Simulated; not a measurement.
# Sr7O8, PBE +U: a self-consistent calculation at fixed positions

Program: an electronic-structure code (development build), plane waves with its own PAW datasets. The cell is a crystal's, with a point defect. It was generated, and needn't be a real material.

## Input

Lengths are in Å, energies in eV and positions fractional. Keys for the starting density, mixing and convergence are left out.

```yaml
crystal:
  lattice:
    - [0.0, 5.18986128, 5.18986128]
    - [5.18986128, 0.0, 5.18986128]
    - [5.18986128, 5.18986128, 0.0]
  atoms:
    - { symbol: Sr, position: [0.0, 0.0, 0.5] }
    - { symbol: Sr, position: [0.0, 0.5, 0.0] }
    - { symbol: Sr, position: [0.0, 0.5, 0.5] }
    - { symbol: Sr, position: [0.5, 0.0, 0.0] }
    - { symbol: Sr, position: [0.5, 0.0, 0.5] }
    - { symbol: Sr, position: [0.5, 0.5, 0.0] }
    - { symbol: Sr, position: [0.5, 0.5, 0.5] }
    - { symbol: O, position: [0.25, 0.25, 0.25] }
    - { symbol: O, position: [0.254209604, 0.254209604, 0.745790396] }
    - { symbol: O, position: [0.254209604, 0.745790396, 0.254209604] }
    - { symbol: O, position: [0.254209604, 0.745790396, 0.745790396] }
    - { symbol: O, position: [0.745790396, 0.254209604, 0.254209604] }
    - { symbol: O, position: [0.745790396, 0.254209604, 0.745790396] }
    - { symbol: O, position: [0.745790396, 0.745790396, 0.254209604] }
    - { symbol: O, position: [0.75, 0.75, 0.75] }
kpoints:
  mp_grid: { grid: [3, 3, 3], shift: [0.0, 0.0, 0.0] }
magnetization:
  spin_polarized: true
  initial_magnetization: 1.0
scf:
  occupations: { method: fermi_dirac, width: 0.0195 }
hamiltonian:
  pseudopotentials: { kind: paw }
  xc: pbe
  hubbard:
    projectors: all-electron-ortho-atomic
    sites: [{ species: O, l: p, u_eff: 8.43 }]
basis:
  ecutwfc: 420
total_charge: -1
```

## Result

- Free energy: -29343.8534 eV per cell, -1956.2569 eV per atom (its zero depends on the PAW datasets)
- Energy extrapolated to zero smearing: -29343.8534 eV per cell
- Valence electrons: 119
- k-points at the start of the run: 14 (the crystal's symmetry wasn't imposed)
- Spin: collinear
- Total spin moment of the cell: about 1.0 μB

Electrons near each atom are the smooth valence density's integral over a sphere (radii in Å: Sr 1.40, O 0.95). The spheres may overlap, only waves up to 11 Å⁻¹ are summed, and the values aren't ionic charges. The spin moments are the program's own, from other spheres that don't overlap.

| Atom | Electrons | Spin moment, μB |
|---|---|---|
| Sr 1 | 8.08 | 0.00 |
| Sr 2 | 8.08 | 0.00 |
| Sr 3 | 8.09 | 0.00 |
| Sr 4 | 8.09 | 0.00 |
| Sr 5 | 8.08 | 0.00 |
| Sr 6 | 8.08 | 0.00 |
| Sr 7 | 8.15 | 0.01 |
| O 8 | 5.75 | 0.00 |
| O 9 | 5.72 | 0.00 |
| O 10 | 5.72 | 0.00 |
| O 11 | 5.49 | 0.89 |
| O 12 | 5.71 | 0.01 |
| O 13 | 5.72 | 0.00 |
| O 14 | 5.72 | 0.00 |
| O 15 | 5.75 | 0.00 |

Long-wave Fourier components of the smooth valence density, as its integral over the cell times exp(-iG·r), in electrons:

| h k l | d, Å | Re | Im |
|---|---|---|---|
| 0 1 0 | 5.993 | -8.63 | -0.40 |
| 1 0 0 | 5.993 | -8.63 | 0.40 |
| 1 1 1 | 5.993 | -8.63 | -0.40 |
| 0 0 1 | 5.993 | -8.63 | -0.40 |
| 0 1 1 | 5.190 | -6.54 | -0.02 |
| 1 0 1 | 5.190 | -7.48 | 0.00 |
| 1 1 0 | 5.190 | -7.48 | 0.00 |
| 1 2 1 | 3.670 | -5.34 | -0.03 |
| 1 -1 0 | 3.670 | -5.34 | 0.03 |
| 2 1 1 | 3.670 | -6.06 | 0.00 |
| 0 1 -1 | 3.670 | -6.06 | 0.00 |
| 1 0 -1 | 3.670 | -5.34 | 0.03 |
| 1 1 2 | 3.670 | -5.34 | -0.03 |
| 0 2 1 | 3.130 | -4.61 | 0.11 |

This state isn't known to be the ground state.
